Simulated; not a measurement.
# Co4As8, a composed functional: a self-consistent calculation at fixed positions

Program: an electronic-structure code (development build), plane waves with its own PAW datasets. The cell matches entry 9012077 of the Crystallography Open Database, at 1.030 times its volume per atom.

## Input

Lengths are in Å, energies in eV and positions fractional. Keys for the starting density, mixing and convergence are left out.

```yaml
crystal:
  lattice:
    - [6.03101659, 0.0, 0.0]
    - [0.0, 5.91790978, 0.0]
    - [-2.68349942, 0.0, 5.339015]
  atoms:
    - { symbol: Co, position: [0.273, 0.011, 0.283] }
    - { symbol: Co, position: [0.727, 0.511, 0.217] }
    - { symbol: Co, position: [0.727, 0.989, 0.717] }
    - { symbol: Co, position: [0.273, 0.489, 0.783] }
    - { symbol: As, position: [0.344, 0.369, 0.176] }
    - { symbol: As, position: [0.656, 0.869, 0.324] }
    - { symbol: As, position: [0.656, 0.631, 0.824] }
    - { symbol: As, position: [0.344, 0.131, 0.676] }
    - { symbol: As, position: [0.155, 0.635, 0.363] }
    - { symbol: As, position: [0.845, 0.135, 0.137] }
    - { symbol: As, position: [0.845, 0.365, 0.637] }
    - { symbol: As, position: [0.155, 0.865, 0.863] }
kpoints:
  mp_grid: { grid: [4, 3, 4], shift: [0.0, 0.0, 0.0] }
magnetization:
  spin_polarized: false
scf:
  occupations: { method: fermi_dirac, width: 0.0478 }
  lower_state_search: "off"
hamiltonian:
  pseudopotentials: { kind: paw }
  xc: { exchange: pbe, correlation: none }
basis:
  ecutwfc: 420
```

## Result

- Free energy: -58862.9180 eV per cell, -4905.2432 eV per atom (its zero depends on the PAW datasets)
- Energy extrapolated to zero smearing: -58862.9155 eV per cell
- Valence electrons: 188
- k-points at the start of the run: 20
- Spin: not polarised

Electrons near each atom are the smooth valence density's integral over a sphere (radii in Å: Co 1.39, As 1.40). The spheres may overlap, only waves up to 11 Å⁻¹ are summed, and the values aren't ionic charges.

| Atom | Electrons |
|---|---|
| Co 1 | 17.16 |
| Co 2 | 17.16 |
| Co 3 | 17.16 |
| Co 4 | 17.16 |
| As 5 | 14.28 |
| As 6 | 14.28 |
| As 7 | 14.28 |
| As 8 | 14.28 |
| As 9 | 14.15 |
| As 10 | 14.15 |
| As 11 | 14.15 |
| As 12 | 14.15 |

Long-wave Fourier components of the smooth valence density, as its integral over the cell times exp(-iG·r), in electrons:

| h k l | d, Å | Re | Im |
|---|---|---|---|
| 1 0 0 | 5.389 | -8.55 | 0.00 |
| 1 1 0 | 3.984 | -3.36 | 0.00 |
| 1 -1 0 | 3.984 | 3.36 | 0.00 |
| 0 1 1 | 3.964 | -5.76 | 0.00 |
| 0 1 -1 | 3.964 | -5.76 | 0.00 |
| 1 1 -1 | 3.868 | 32.7 | 0.00 |
| 1 -1 -1 | 3.868 | 32.7 | 0.00 |
| 1 0 -2 | 2.984 | -9.61 | 0.00 |
| 0 2 0 | 2.959 | 41.7 | 0.00 |
| 1 1 1 | 2.781 | 5.39 | 0.00 |
| 1 -1 1 | 2.781 | 5.39 | 0.00 |
| 2 0 0 | 2.694 | -73.7 | 0.00 |
| 2 1 -1 | 2.683 | -1.86 | 0.00 |
| 2 -1 -1 | 2.683 | -1.86 | 0.00 |

This state isn't known to be the ground state.
